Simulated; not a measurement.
# Yb2Cu2Si2, a composed functional: a self-consistent calculation at fixed positions

Program: an electronic-structure code (development build), plane waves with its own PAW datasets. The cell matches entry 1542221 of the Crystallography Open Database, at 0.971 times its volume per atom.

## Input

Lengths are in Å, energies in eV and positions fractional. Keys for the starting density, mixing and convergence are left out.

```yaml
crystal:
  lattice:
    - [2.044783, 3.541663, 0.0]
    - [-2.044783, 3.541663, 0.0]
    - [0.0, 0.0, 7.079999]
  atoms:
    - { symbol: Yb, position: [0.0, 0.0, 0.0], spin: 1.0 }
    - { symbol: Yb, position: [0.0, 0.0, 0.5], spin: 1.0 }
    - { symbol: Cu, position: [0.3333, 0.3334, 0.25], spin: 1.0 }
    - { symbol: Cu, position: [0.6666, 0.6667, 0.75], spin: 1.0 }
    - { symbol: Si, position: [0.3333, 0.3334, 0.75], spin: 0.0 }
    - { symbol: Si, position: [0.6666, 0.6667, 0.25], spin: 0.0 }
kpoints:
  mp_grid: { grid: [5, 5, 3], shift: [0, 0, 0] }
magnetization:
  spin_polarized: true
scf:
  occupations: { method: fermi_dirac }
hamiltonian:
  pseudopotentials: { kind: paw }
  xc:
    exchange: pbe
    correlation: pbe
    exx: [{ coeff: 0.374, omega: 0.871 }, { coeff: 0.04 }]
basis:
  ecutwfc: 420
```

## Result

- Free energy: -42109.1915 eV per cell, -7018.1986 eV per atom (its zero depends on the PAW datasets)
- Energy extrapolated to zero smearing: -42109.1693 eV per cell
- Valence electrons: 94
- k-points at the start of the run: 18
- Spin: collinear
- Total spin moment of the cell: about 2.0 μB

Electrons near each atom are the smooth valence density's integral over a sphere (radii in Å: Yb 1.40, Cu 1.40, Si 1.40). The spheres may overlap, only waves up to 11 Å⁻¹ are summed, and the values aren't ionic charges. The spin moments are the program's own, from other spheres that don't overlap.

| Atom | Electrons | Spin moment, μB |
|---|---|---|
| Yb 1 | 21.91 | 1.01 |
| Yb 2 | 21.91 | 1.01 |
| Cu 3 | 18.95 | 0.00 |
| Cu 4 | 18.95 | 0.00 |
| Si 5 | 3.59 | 0.00 |
| Si 6 | 3.59 | 0.00 |

Long-wave Fourier components of the smooth valence density, as its integral over the cell times exp(-iG·r), in electrons:

| h k l | d, Å | Re | Im |
|---|---|---|---|
| 0 1 0 | 3.542 | 18.2 | 0.01 |
| 1 0 0 | 3.542 | 18.2 | -0.01 |
| 1 1 0 | 3.542 | 18.2 | 0.00 |
| 0 0 2 | 3.540 | 0.97 | 0.00 |
| 0 1 1 | 3.167 | -23.7 | 0.01 |
| 0 1 -1 | 3.167 | 23.7 | -0.01 |
| 1 0 1 | 3.167 | -23.7 | -0.01 |
| 1 0 -1 | 3.167 | 23.7 | 0.01 |
| 1 1 1 | 3.167 | 23.7 | 0.00 |
| 1 1 -1 | 3.167 | -23.7 | 0.00 |
| 0 1 2 | 2.504 | 42.5 | 0.00 |
| 0 1 -2 | 2.504 | 42.5 | 0.00 |
| 1 0 2 | 2.504 | 42.5 | 0.00 |
| 1 0 -2 | 2.504 | 42.5 | 0.00 |

This state isn't known to be the ground state.
